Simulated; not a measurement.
# SnSrCa2S4, a composed functional: a self-consistent calculation at fixed positions

Program: an electronic-structure code (development build), plane waves with its own PAW datasets. The cell is disordered. It was generated, and needn't be a real material.

## Input

Lengths are in Å, energies in eV and positions fractional. Keys for the starting density, mixing and convergence are left out.

```yaml
crystal:
  lattice:
    - [5.41546, -0.399052, 0.569934]
    - [0.295849, 6.126077, -0.592977]
    - [0.390215, -0.783607, 6.836034]
  atoms:
    - { symbol: Sn, position: [0.59639, 0.3623, 0.582745] }
    - { symbol: Sr, position: [0.004097, 0.954789, 0.565186] }
    - { symbol: Ca, position: [0.040042, 0.593183, 0.075827] }
    - { symbol: Ca, position: [0.56545, 0.923396, 0.015737] }
    - { symbol: S, position: [0.039982, 0.126288, 0.156928] }
    - { symbol: S, position: [0.54661, 0.678378, 0.356371] }
    - { symbol: S, position: [0.166729, 0.434914, 0.435872] }
    - { symbol: S, position: [0.549399, 0.403261, 0.996124] }
kpoints:
  mp_grid: { grid: [4, 3, 3], shift: [0.5, 0.0, 0.5] }
magnetization:
  spin_polarized: false
scf:
  occupations: { method: fermi_dirac }
  lower_state_search: "off"
hamiltonian:
  pseudopotentials: { kind: paw }
  xc:
    exchange: { pbe: { weight: 1.0, kappa: 0.492, mu: 0.1541 } }
    correlation: { pbe: { weight: 1.0, beta: 0.069 } }
basis:
  ecutwfc: 420
```

## Result

- Free energy: -16605.3785 eV per cell, -2075.6723 eV per atom (its zero depends on the PAW datasets)
- Energy extrapolated to zero smearing: -16605.3215 eV per cell
- Valence electrons: 68
- k-points at the start of the run: 18
- Spin: not polarised

Electrons near each atom are the smooth valence density's integral over a sphere (radii in Å: Sn 1.40, Sr 1.40, Ca 1.40, S 1.32). The spheres may overlap, only waves up to 11 Å⁻¹ are summed, and the values aren't ionic charges.

| Atom | Electrons |
|---|---|
| Sn 1 | 12.05 |
| Sr 2 | 7.96 |
| Ca 3 | 8.37 |
| Ca 4 | 8.35 |
| S 5 | 5.16 |
| S 6 | 5.19 |
| S 7 | 5.19 |
| S 8 | 5.20 |

Long-wave Fourier components of the smooth valence density, as its integral over the cell times exp(-iG·r), in electrons:

| h k l | d, Å | Re | Im |
|---|---|---|---|
| 0 0 1 | 6.653 | -1.99 | -5.75 |
| 0 1 0 | 6.030 | -7.07 | -2.44 |
| 1 0 0 | 5.382 | -3.65 | 5.17 |
| 0 1 -1 | 5.001 | -1.40 | 5.77 |
| 1 0 1 | 4.568 | -4.88 | -6.02 |
| 0 1 1 | 4.075 | 8.96 | 8.36 |
| 1 -1 0 | 4.016 | 3.87 | -3.19 |
| 1 1 0 | 4.014 | 7.24 | 5.04 |
| 1 -1 1 | 3.914 | -2.36 | 7.79 |
| 1 0 -1 | 3.884 | 4.50 | 4.46 |
| 1 1 -1 | 3.456 | -12.2 | -8.33 |
| 1 1 1 | 3.418 | -19.5 | 8.25 |
| 0 0 2 | 3.326 | 21.0 | -15.0 |
| 0 1 -2 | 3.200 | 2.92 | 0.66 |

This state isn't known to be the ground state.
